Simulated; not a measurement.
# Pr4O8, a composed functional: a self-consistent calculation at fixed positions

Program: an electronic-structure code (development build), plane waves with its own PAW datasets. The cell is strained, with displaced atoms. It was generated, and needn't be a real material.

## Input

Lengths are in Å, energies in eV and positions fractional. Keys for the starting density, mixing and convergence are left out.

```yaml
crystal:
  lattice:
    - [-2.871206, -0.039602, 2.762242]
    - [2.679826, -5.381828, 2.650067]
    - [2.797625, 5.420423, 2.609457]
  atoms:
    - { symbol: Pr, position: [0.99848, 0.00025, 0.989794] }
    - { symbol: Pr, position: [0.99111, 0.497488, 0.503099] }
    - { symbol: Pr, position: [0.50849, 0.003301, 0.494934] }
    - { symbol: Pr, position: [0.497894, 0.510797, 0.999014] }
    - { symbol: O, position: [0.005015, 0.129867, 0.377519] }
    - { symbol: O, position: [0.99781, 0.619928, 0.874028] }
    - { symbol: O, position: [0.501133, 0.125642, 0.869921] }
    - { symbol: O, position: [0.518518, 0.631803, 0.369697] }
    - { symbol: O, position: [0.98674, 0.365597, 0.12608] }
    - { symbol: O, position: [0.006268, 0.871747, 0.623239] }
    - { symbol: O, position: [0.506304, 0.373621, 0.630726] }
    - { symbol: O, position: [0.519107, 0.883133, 0.123088] }
kpoints:
  mp_grid: { grid: [5, 3, 3], shift: [0.0, 0.0, 0.0] }
magnetization:
  spin_polarized: false
scf:
  occupations: { method: fermi_dirac }
  lower_state_search: "off"
hamiltonian:
  pseudopotentials: { kind: paw }
  xc: { exchange: { pbe: 0.57, b88: 0.43 }, correlation: pbesol }
basis:
  ecutwfc: 420
```

## Result

- Free energy: -32400.0438 eV per cell, -2700.0037 eV per atom (its zero depends on the PAW datasets)
- Energy extrapolated to zero smearing: -32399.4749 eV per cell
- Valence electrons: 100
- k-points at the start of the run: 23
- Spin: not polarised

Electrons near each atom are the smooth valence density's integral over a sphere (radii in Å: Pr 1.40, O 0.95). The spheres may overlap, only waves up to 11 Å⁻¹ are summed, and the values aren't ionic charges.

| Atom | Electrons |
|---|---|
| Pr 1 | 10.51 |
| Pr 2 | 10.50 |
| Pr 3 | 10.51 |
| Pr 4 | 10.50 |
| O 5 | 5.66 |
| O 6 | 5.67 |
| O 7 | 5.65 |
| O 8 | 5.65 |
| O 9 | 5.64 |
| O 10 | 5.66 |
| O 11 | 5.67 |
| O 12 | 5.66 |

Long-wave Fourier components of the smooth valence density, as its integral over the cell times exp(-iG·r), in electrons:

| h k l | d, Å | Re | Im |
|---|---|---|---|
| 0 0 1 | 6.237 | 0.03 | 0.79 |
| 0 1 0 | 6.181 | 0.34 | -0.20 |
| 0 1 -1 | 5.400 | -0.15 | 0.91 |
| 1 0 0 | 3.981 | 0.05 | 2.42 |
| 0 1 1 | 3.794 | 0.01 | 0.18 |
| 1 0 -1 | 3.424 | -1.27 | -0.79 |
| 1 -1 0 | 3.378 | -0.06 | 0.14 |
| 1 1 0 | 3.315 | -0.74 | -1.09 |
| 1 0 1 | 3.290 | 0.58 | 0.30 |
| 0 1 -2 | 3.265 | 0.79 | -0.48 |
| 0 2 -1 | 3.241 | 0.83 | -1.59 |
| 1 1 -1 | 3.235 | 25.5 | -0.78 |
| 1 -1 1 | 3.174 | 24.7 | 1.06 |
| 0 0 2 | 3.118 | 22.8 | 0.96 |

This state isn't known to be the ground state.
